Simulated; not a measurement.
# C6Si3, PBE: a self-consistent calculation at fixed positions

Program: an electronic-structure code (development build), plane waves with its own PAW datasets. The cell is a known structure type with other elements put in, at an estimated volume. It was generated, and needn't be a real material.

## Input

Lengths are in Å, energies in eV and positions fractional. Keys for the starting density, mixing and convergence are left out.

```yaml
crystal:
  lattice:
    - [4.920967, 0.0, 0.0]
    - [-2.460483, 4.261682, 0.0]
    - [0.0, 0.0, 5.419799]
  atoms:
    - { symbol: C, position: [0.413, 0.2711, 0.2172] }
    - { symbol: C, position: [0.7289, 0.1419, 0.55053] }
    - { symbol: C, position: [0.8581, 0.587, 0.88387] }
    - { symbol: C, position: [0.2711, 0.413, 0.7828] }
    - { symbol: C, position: [0.1419, 0.7289, 0.44947] }
    - { symbol: C, position: [0.587, 0.8581, 0.11613] }
    - { symbol: Si, position: [0.4673, 0.0, 0.3333] }
    - { symbol: Si, position: [0.0, 0.4673, 0.66663] }
    - { symbol: Si, position: [0.5327, 0.5327, 0.99997] }
kpoints:
  mp_grid: { grid: [4, 4, 4], shift: [0.0, 0.0, 0.5] }
magnetization:
  spin_polarized: false
scf:
  occupations: { method: fermi_dirac, width: 0.1367 }
  lower_state_search: "off"
hamiltonian:
  pseudopotentials: { kind: paw }
  xc: pbe
basis:
  ecutwfc: 420
```

## Result

- Free energy: -3386.1476 eV per cell, -376.2386 eV per atom (its zero depends on the PAW datasets)
- Energy extrapolated to zero smearing: -3385.9900 eV per cell
- Valence electrons: 36
- k-points at the start of the run: 12
- Spin: not polarised

Electrons near each atom are the smooth valence density's integral over a sphere (radii in Å: C 1.06, Si 1.40). The spheres may overlap, only waves up to 11 Å⁻¹ are summed, and the values aren't ionic charges.

| Atom | Electrons |
|---|---|
| C 1 | 4.02 |
| C 2 | 4.02 |
| C 3 | 4.02 |
| C 4 | 4.02 |
| C 5 | 4.02 |
| C 6 | 4.02 |
| Si 7 | 6.60 |
| Si 8 | 6.60 |
| Si 9 | 6.60 |

Long-wave Fourier components of the smooth valence density, as its integral over the cell times exp(-iG·r), in electrons:

| h k l | d, Å | Re | Im |
|---|---|---|---|
| 0 1 0 | 4.262 | -4.23 | 0.00 |
| 1 0 0 | 4.262 | -4.23 | 0.00 |
| 1 -1 0 | 4.262 | -4.23 | 0.00 |
| 0 1 1 | 3.350 | -2.74 | -4.75 |
| 0 1 -1 | 3.350 | -4.62 | 8.00 |
| 1 0 1 | 3.350 | -4.62 | 8.00 |
| 1 0 -1 | 3.350 | -2.74 | -4.75 |
| 1 -1 1 | 3.350 | 5.48 | 0.00 |
| 1 -1 -1 | 3.350 | 9.24 | 0.00 |
| 1 -2 0 | 2.461 | -2.93 | 4.15 |
| 1 1 0 | 2.461 | -2.93 | 4.15 |
| 2 -1 0 | 2.461 | -2.93 | -4.15 |
| 0 1 2 | 2.287 | -0.04 | 0.07 |
| 0 1 -2 | 2.287 | 3.30 | 5.71 |

This state isn't known to be the ground state.
